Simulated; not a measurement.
# Al2C2Rh, revPBE0: a self-consistent calculation at fixed positions

Program: an electronic-structure code (development build), plane waves with its own PAW datasets. The cell is a known structure type with other elements put in, then strained and with its atoms displaced. It was generated, and needn't be a real material.

## Input

Lengths are in Å, energies in eV and positions fractional. Keys for the starting density, mixing and convergence are left out.

```yaml
crystal:
  lattice:
    - [3.351344, -0.010489, -0.015404]
    - [-1.684755, 2.866688, -0.050251]
    - [-0.026533, -0.115269, 5.722503]
  atoms:
    - { symbol: Al, position: [0.340882, 0.68458, 0.377687] }
    - { symbol: Al, position: [0.678703, 0.326495, 0.613917] }
    - { symbol: C, position: [0.344765, 0.668596, 0.727171] }
    - { symbol: C, position: [0.668522, 0.337473, 0.263718] }
    - { symbol: Rh, position: [0.003626, 0.986023, 0.99891] }
kpoints:
  mp_grid: { grid: [4, 4, 2], shift: [0, 0, 0] }
magnetization:
  spin_polarized: false
scf:
  occupations: { method: cold, width: 0.0587 }
hamiltonian:
  pseudopotentials: { kind: paw }
  xc: revpbe0
basis:
  ecutwfc: 420
```

## Result

The hybrid ran on the mesh above. Its free energy and density were then corrected to a 6×6×3 mesh, by adding the change that a revPBE run showed between the two meshes.

- Free energy: -7987.5614 eV per cell, -1597.5123 eV per atom (its zero depends on the PAW datasets)
- Valence electrons: 31
- k-points at the start of the run: 20
- Spin: not polarised

Electrons near each atom are the smooth valence density's integral over a sphere (radii in Å: Al 1.40, C 1.06, Rh 1.40). The spheres may overlap, only waves up to 11 Å⁻¹ are summed, and the values aren't ionic charges.

| Atom | Electrons |
|---|---|
| Al 1 | 3.31 |
| Al 2 | 3.31 |
| C 3 | 3.92 |
| C 4 | 3.93 |
| Rh 5 | 16.06 |

Long-wave Fourier components of the smooth valence density, as its integral over the cell times exp(-iG·r), in electrons:

| h k l | d, Å | Re | Im |
|---|---|---|---|
| 0 0 1 | 5.719 | 11.2 | 0.01 |
| 1 -1 0 | 2.900 | 7.59 | -1.09 |
| 1 0 0 | 2.883 | 7.45 | -0.11 |
| 0 1 0 | 2.860 | 7.53 | 0.96 |
| 0 0 2 | 2.859 | 5.95 | -0.12 |
| 1 0 -1 | 2.604 | 6.71 | -0.10 |
| 0 1 -1 | 2.600 | 13.0 | 0.60 |
| 1 -1 1 | 2.599 | 6.51 | -1.00 |
| 1 -1 -1 | 2.574 | 13.0 | -1.28 |
| 1 0 1 | 2.546 | 12.8 | -0.19 |
| 0 1 1 | 2.517 | 6.31 | 0.83 |
| 0 1 -2 | 2.064 | 7.34 | 0.49 |
| 1 0 -2 | 2.060 | 9.03 | -0.45 |
| 1 -1 2 | 2.049 | 8.83 | -0.61 |

This state isn't known to be the ground state.
